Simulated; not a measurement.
# Ni6Mo2, PBE: a self-consistent calculation at fixed positions

Program: an electronic-structure code (development build), plane waves with its own PAW datasets. The cell is strained, with displaced atoms. It was generated, and needn't be a real material.

## Input

Lengths are in Å, energies in eV and positions fractional. Keys for the starting density, mixing and convergence are left out.

```yaml
crystal:
  lattice:
    - [5.16297, 0.008516, -0.009027]
    - [0.00711, 4.360681, -0.01537]
    - [-0.007929, -0.01617, 4.525536]
  atoms:
    - { symbol: Ni, position: [0.234042, 0.012907, 0.151874] }
    - { symbol: Ni, position: [0.753931, 0.013902, 0.16643] }
    - { symbol: Ni, position: [0.744183, 0.518951, 0.841501] }
    - { symbol: Ni, position: [0.244889, 0.46272, 0.851225] }
    - { symbol: Ni, position: [0.993212, 0.482826, 0.337477] }
    - { symbol: Ni, position: [0.505116, 0.996742, 0.669491] }
    - { symbol: Mo, position: [0.019581, 0.997078, 0.641713] }
    - { symbol: Mo, position: [0.489781, 0.495726, 0.35131] }
kpoints:
  mp_grid: { grid: [4, 4, 4], shift: [0.0, 0.5, 0.5] }
magnetization:
  spin_polarized: false
scf:
  occupations: { method: fermi_dirac }
  lower_state_search: "off"
hamiltonian:
  pseudopotentials: { kind: paw }
  xc: pbe
basis:
  ecutwfc: 420
```

## Result

- Free energy: -44950.6905 eV per cell, -5618.8363 eV per atom (its zero depends on the PAW datasets)
- Energy extrapolated to zero smearing: -44950.5681 eV per cell
- Valence electrons: 136
- k-points at the start of the run: 32
- Spin: not polarised

Electrons near each atom are the smooth valence density's integral over a sphere (radii in Å: Ni 1.38, Mo 1.40). The spheres may overlap, only waves up to 11 Å⁻¹ are summed, and the values aren't ionic charges.

| Atom | Electrons |
|---|---|
| Ni 1 | 17.91 |
| Ni 2 | 17.81 |
| Ni 3 | 17.82 |
| Ni 4 | 17.89 |
| Ni 5 | 17.92 |
| Ni 6 | 17.86 |
| Mo 7 | 12.71 |
| Mo 8 | 12.66 |

Long-wave Fourier components of the smooth valence density, as the integral over the cell of the density times exp(-iG·r), in electrons:

| h k l | d, Å | Re | Im |
|---|---|---|---|
| 1 0 0 | 5.163 | 1.89 | -0.81 |
| 0 0 1 | 4.525 | 6.16 | -0.52 |
| 0 1 0 | 4.361 | 0.52 | -5.86 |
| 1 0 -1 | 3.409 | -0.59 | 11.5 |
| 1 0 1 | 3.397 | 0.96 | -14.1 |
| 1 1 0 | 3.337 | -14.6 | -2.64 |
| 1 -1 0 | 3.326 | -4.84 | 0.89 |
| 0 1 -1 | 3.151 | 2.19 | 7.55 |
| 0 1 1 | 3.129 | -2.96 | -10.8 |
| 1 1 -1 | 2.696 | 2.28 | 6.06 |
| 1 -1 1 | 2.684 | 10.7 | 1.42 |
| 1 -1 -1 | 2.676 | 5.89 | -2.66 |
| 1 1 1 | 2.676 | 3.58 | -5.25 |
| 2 0 0 | 2.582 | -12.3 | -4.09 |

This state isn't known to be the ground state. Spin polarisation was switched off, and a magnetic state may lie much lower.
